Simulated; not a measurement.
# NaBa2ReO6, HSE06: a self-consistent calculation at fixed positions

Program: an electronic-structure code (development build), plane waves with its own PAW datasets. The cell is strained, with displaced atoms. It was generated, and needn't be a real material.

## Input

Lengths are in Å, energies in eV and positions fractional. Keys for the starting density, mixing and convergence are left out.

```yaml
crystal:
  lattice:
    - [0.215939, 4.270953, 4.434876]
    - [4.205077, 0.177374, 4.473442]
    - [4.224951, 4.329392, 0.1575]
  atoms:
    - { symbol: Na, position: [0.501692, 0.504542, 0.501056] }
    - { symbol: Ba, position: [0.252678, 0.247506, 0.24026] }
    - { symbol: Ba, position: [0.765661, 0.741253, 0.742116] }
    - { symbol: Re, position: [0.999452, 0.002978, 0.002217] }
    - { symbol: O, position: [0.779116, 0.222964, 0.221809] }
    - { symbol: O, position: [0.218967, 0.778937, 0.23426] }
    - { symbol: O, position: [0.215312, 0.779562, 0.777239] }
    - { symbol: O, position: [0.771463, 0.22686, 0.772662] }
    - { symbol: O, position: [0.220863, 0.223787, 0.775931] }
    - { symbol: O, position: [0.767294, 0.780338, 0.218334] }
kpoints:
  mp_grid: { grid: [2, 2, 2], shift: [0, 0, 0] }
magnetization:
  spin_polarized: false
scf:
  occupations: { method: cold, width: 0.0139 }
hamiltonian:
  pseudopotentials: { kind: paw }
  xc: hse06
basis:
  ecutwfc: 420
```

## Result

The hybrid ran on the mesh above. Its free energy and density were then corrected to a 4×4×4 mesh, by adding the change that a PBE run showed between the two meshes.

- Free energy: -27674.8617 eV per cell, -2767.4862 eV per atom (its zero depends on the PAW datasets)
- Valence electrons: 80
- k-points at the start of the run: 8
- Spin: not polarised

Electrons near each atom are the smooth valence density's integral over a sphere (radii in Å: Na 1.40, Ba 1.40, Re 1.40, O 0.95). The spheres may overlap, only waves up to 11 Å⁻¹ are summed, and the values aren't ionic charges.

| Atom | Electrons |
|---|---|
| Na 1 | 8.53 |
| Ba 2 | 7.31 |
| Ba 3 | 7.31 |
| Re 4 | 14.80 |
| O 5 | 5.79 |
| O 6 | 5.73 |
| O 7 | 5.76 |
| O 8 | 5.72 |
| O 9 | 5.71 |
| O 10 | 5.69 |

Long-wave Fourier components of the smooth valence density, as its integral over the cell times exp(-iG·r), in electrons:

| h k l | d, Å | Re | Im |
|---|---|---|---|
| 1 1 1 | 5.095 | 7.89 | 0.16 |
| 0 0 1 | 4.854 | 8.70 | -0.08 |
| 0 1 0 | 4.814 | 8.81 | -0.04 |
| 1 0 0 | 4.752 | 9.38 | 0.27 |
| 1 1 0 | 4.371 | 18.1 | -0.22 |
| 1 0 1 | 4.205 | 17.9 | 0.51 |
| 0 1 1 | 4.099 | 18.3 | -1.89 |
| 2 1 1 | 3.070 | 13.4 | -1.37 |
| 1 2 1 | 3.059 | 13.5 | -0.96 |
| 1 1 2 | 3.021 | 13.1 | 0.62 |
| 0 1 -1 | 2.992 | 13.1 | -0.19 |
| 1 0 -1 | 2.925 | 12.9 | -0.45 |
| 1 -1 0 | 2.857 | 12.5 | -0.46 |
| 2 2 1 | 2.679 | -0.82 | 0.00 |

This state isn't known to be the ground state.
